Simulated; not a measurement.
# NdH5, PBE: a self-consistent calculation at fixed positions

Program: an electronic-structure code (development build), plane waves with its own PAW datasets. The cell is a slab in vacuum. It was generated, and needn't be a real material.

## Input

Lengths are in Å, energies in eV and positions fractional. Keys for the starting density, mixing and convergence are left out.

```yaml
crystal:
  lattice:
    - [4.468247, 0.0, 0.0]
    - [2.194014, 3.868104, 0.0]
    - [0.0, 0.0, 16.078484]
  atoms:
    - { symbol: Nd, position: [0.992723, 0.011842, 0.058381] }
    - { symbol: H, position: [0.337842, 0.323301, 0.056856] }
    - { symbol: H, position: [0.683281, 0.651319, 0.056961] }
    - { symbol: H, position: [0.519412, 0.491285, 0.174721] }
    - { symbol: H, position: [0.499059, 0.997305, 0.17295] }
    - { symbol: H, position: [0.996102, 0.492851, 0.174819] }
kpoints:
  mp_grid: { grid: [5, 5, 1], shift: [0.5, 0.5, 0.0] }
magnetization:
  spin_polarized: false
scf:
  occupations: { method: fermi_dirac }
  lower_state_search: "off"
hamiltonian:
  pseudopotentials: { kind: paw }
  xc: pbe
basis:
  ecutwfc: 420
```

## Result

- Free energy: -7404.0831 eV per cell, -1234.0138 eV per atom (its zero depends on the PAW datasets)
- Energy extrapolated to zero smearing: -7403.7533 eV per cell
- Valence electrons: 19
- k-points at the start of the run: 13
- Spin: not polarised

Electrons near each atom are the smooth valence density's integral over a sphere (radii in Å: Nd 1.40, H 0.66). The spheres may overlap, only waves up to 11 Å⁻¹ are summed, and the values aren't ionic charges.

| Atom | Electrons |
|---|---|
| Nd 1 | 11.33 |
| H 2 | 0.58 |
| H 3 | 0.58 |
| H 4 | 0.45 |
| H 5 | 0.46 |
| H 6 | 0.46 |

Long-wave Fourier components of the smooth valence density, as its integral over the cell times exp(-iG·r), in electrons:

| h k l | d, Å | Re | Im |
|---|---|---|---|
| 0 0 1 | 16.078 | 15.8 | -8.30 |
| 0 0 2 | 8.039 | 8.87 | -11.9 |
| 0 0 3 | 5.359 | 3.18 | -10.8 |
| 0 0 4 | 4.020 | 0.54 | -8.45 |
| 1 0 0 | 3.887 | 6.73 | 0.57 |
| 0 1 0 | 3.868 | 6.60 | -0.81 |
| 1 1 0 | 3.852 | 6.56 | -0.39 |
| 1 0 1 | 3.778 | 6.74 | -1.56 |
| 1 0 -1 | 3.778 | 6.21 | 2.49 |
| 0 1 1 | 3.761 | 6.03 | -2.67 |
| 0 1 -1 | 3.761 | 6.71 | 1.28 |
| 1 1 1 | 3.746 | 6.12 | -2.26 |
| 1 1 -1 | 3.746 | 6.54 | 1.67 |
| 1 0 2 | 3.499 | 5.83 | -3.86 |

This state isn't known to be the ground state.
